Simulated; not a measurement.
# Pt4Sn4, HSE06: a self-consistent calculation at fixed positions

Program: an electronic-structure code (development build), plane waves with its own PAW datasets. The cell is a known structure type with other elements put in, then strained and with its atoms displaced. It was generated, and needn't be a real material.

## Input

Lengths are in Å, energies in eV and positions fractional. Keys for the starting density, mixing and convergence are left out.

```yaml
crystal:
  lattice:
    - [6.036226, 0.093589, 0.00847]
    - [0.0605, 3.960013, 0.055651]
    - [0.00901, 0.091582, 6.698823]
  atoms:
    - { symbol: Pt, position: [0.004306, 0.245569, 0.191647] }
    - { symbol: Pt, position: [0.498545, 0.747003, 0.688014] }
    - { symbol: Pt, position: [0.502033, 0.257092, 0.304812] }
    - { symbol: Pt, position: [0.001071, 0.769109, 0.802265] }
    - { symbol: Sn, position: [0.187545, 0.261291, 0.584708] }
    - { symbol: Sn, position: [0.32075, 0.745759, 0.086412] }
    - { symbol: Sn, position: [0.692782, 0.253117, 0.91457] }
    - { symbol: Sn, position: [0.826814, 0.742222, 0.415128] }
kpoints:
  mp_grid: { grid: [2, 3, 2], shift: [0, 0, 0] }
magnetization:
  spin_polarized: false
scf:
  occupations: { method: fermi_dirac }
hamiltonian:
  pseudopotentials: { kind: paw }
  xc: hse06
basis:
  ecutwfc: 420
```

## Result

The hybrid ran on the mesh above. Its free energy and density were then corrected to a 3×5×3 mesh, by adding the change that a PBE run showed between the two meshes.

- Free energy: -74219.0213 eV per cell, -9277.3777 eV per atom (its zero depends on the PAW datasets)
- Valence electrons: 128
- k-points at the start of the run: 8
- Spin: not polarised

Electrons near each atom are the smooth valence density's integral over a sphere (radii in Å: Pt 1.40, Sn 1.40). The spheres may overlap, only waves up to 11 Å⁻¹ are summed, and the values aren't ionic charges.

| Atom | Electrons |
|---|---|
| Pt 1 | 17.07 |
| Pt 2 | 17.03 |
| Pt 3 | 17.05 |
| Pt 4 | 17.07 |
| Sn 5 | 12.33 |
| Sn 6 | 12.31 |
| Sn 7 | 12.31 |
| Sn 8 | 12.31 |

Long-wave Fourier components of the smooth valence density, as the integral over the cell of the density times exp(-iG·r), in electrons:

| h k l | d, Å | Re | Im |
|---|---|---|---|
| 0 0 1 | 6.697 | -0.68 | -0.12 |
| 1 0 0 | 6.034 | 0.76 | -0.54 |
| 1 0 1 | 4.487 | 4.83 | 0.93 |
| 1 0 -1 | 4.478 | 5.33 | 0.08 |
| 0 1 0 | 3.958 | -0.52 | -0.07 |
| 0 1 1 | 3.449 | -25.8 | 0.28 |
| 0 1 -1 | 3.366 | 28.1 | -2.29 |
| 1 1 0 | 3.357 | 2.59 | 0.17 |
| 0 0 2 | 3.348 | -19.2 | -1.56 |
| 1 -1 0 | 3.264 | 1.95 | 0.27 |
| 1 1 1 | 3.031 | 26.1 | -0.27 |
| 2 0 0 | 3.017 | 22.1 | 1.11 |
| 1 1 -1 | 2.972 | 25.9 | -2.08 |
| 1 -1 -1 | 2.959 | -23.8 | 0.54 |

This state isn't known to be the ground state.
